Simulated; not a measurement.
# AlB2Fe2, PBE0: a self-consistent calculation at fixed positions

Program: an electronic-structure code (development build), plane waves with its own PAW datasets. The cell matches entry 1530233 of the Crystallography Open Database, at 1.023 times its volume per atom.

## Input

Lengths are in Å, energies in eV and positions fractional. Keys for the starting density, mixing and convergence are left out.

```yaml
crystal:
  lattice:
    - [2.945629, 0.0, 0.0]
    - [1.472815, -5.565758, 0.0]
    - [0.0, 0.0, -2.897257]
  atoms:
    - { symbol: Al, position: [0.0, 0.0, 0.0] }
    - { symbol: B, position: [0.22, 0.56, 0.0] }
    - { symbol: B, position: [0.78, 0.44, 0.0] }
    - { symbol: Fe, position: [0.352, 0.296, 0.5] }
    - { symbol: Fe, position: [0.648, 0.704, 0.5] }
kpoints:
  mp_grid: { grid: [4, 2, 4], shift: [0, 0, 0] }
magnetization:
  spin_polarized: false
scf:
  occupations: { method: cold, width: 0.0486 }
hamiltonian:
  pseudopotentials: { kind: paw }
  xc: pbe0
basis:
  ecutwfc: 420
```

## Result

The hybrid ran on the mesh above. Its free energy and density were then corrected to a 6×3×6 mesh, by adding the change that a PBE run showed between the two meshes.

- Free energy: -9806.7429 eV per cell, -1961.3486 eV per atom (its zero depends on the PAW datasets)
- Valence electrons: 41
- k-points at the start of the run: 18
- Spin: not polarised

Electrons near each atom are the smooth valence density's integral over a sphere (radii in Å: Al 1.40, B 1.15, Fe 1.40). The spheres may overlap, only waves up to 11 Å⁻¹ are summed, and the values aren't ionic charges.

| Atom | Electrons |
|---|---|
| Al 1 | 2.35 |
| B 2 | 3.62 |
| B 3 | 3.62 |
| Fe 4 | 16.42 |
| Fe 5 | 16.42 |

Long-wave Fourier components of the smooth valence density, as its integral over the cell times exp(-iG·r), in electrons:

| h k l | d, Å | Re | Im |
|---|---|---|---|
| 0 1 0 | 5.566 | -10.8 | 0.00 |
| 0 0 1 | 2.897 | -19.6 | 0.00 |
| 1 0 0 | 2.848 | -12.5 | 0.00 |
| 1 1 0 | 2.848 | -12.5 | 0.00 |
| 0 2 0 | 2.783 | -16.2 | 0.00 |
| 0 1 1 | 2.570 | 4.12 | 0.00 |
| 0 1 -1 | 2.570 | 4.12 | 0.00 |
| 1 2 0 | 2.307 | 17.1 | 0.00 |
| 1 -1 0 | 2.307 | 17.1 | 0.00 |
| 1 0 1 | 2.031 | 10.3 | 0.00 |
| 1 0 -1 | 2.031 | 10.3 | 0.00 |
| 1 1 1 | 2.031 | 10.3 | 0.00 |
| 1 1 -1 | 2.031 | 10.3 | 0.00 |
| 0 2 1 | 2.007 | 14.7 | 0.00 |

A later search on this cell and these settings reached a state 27 meV per atom lower, so the state above isn't the ground state.
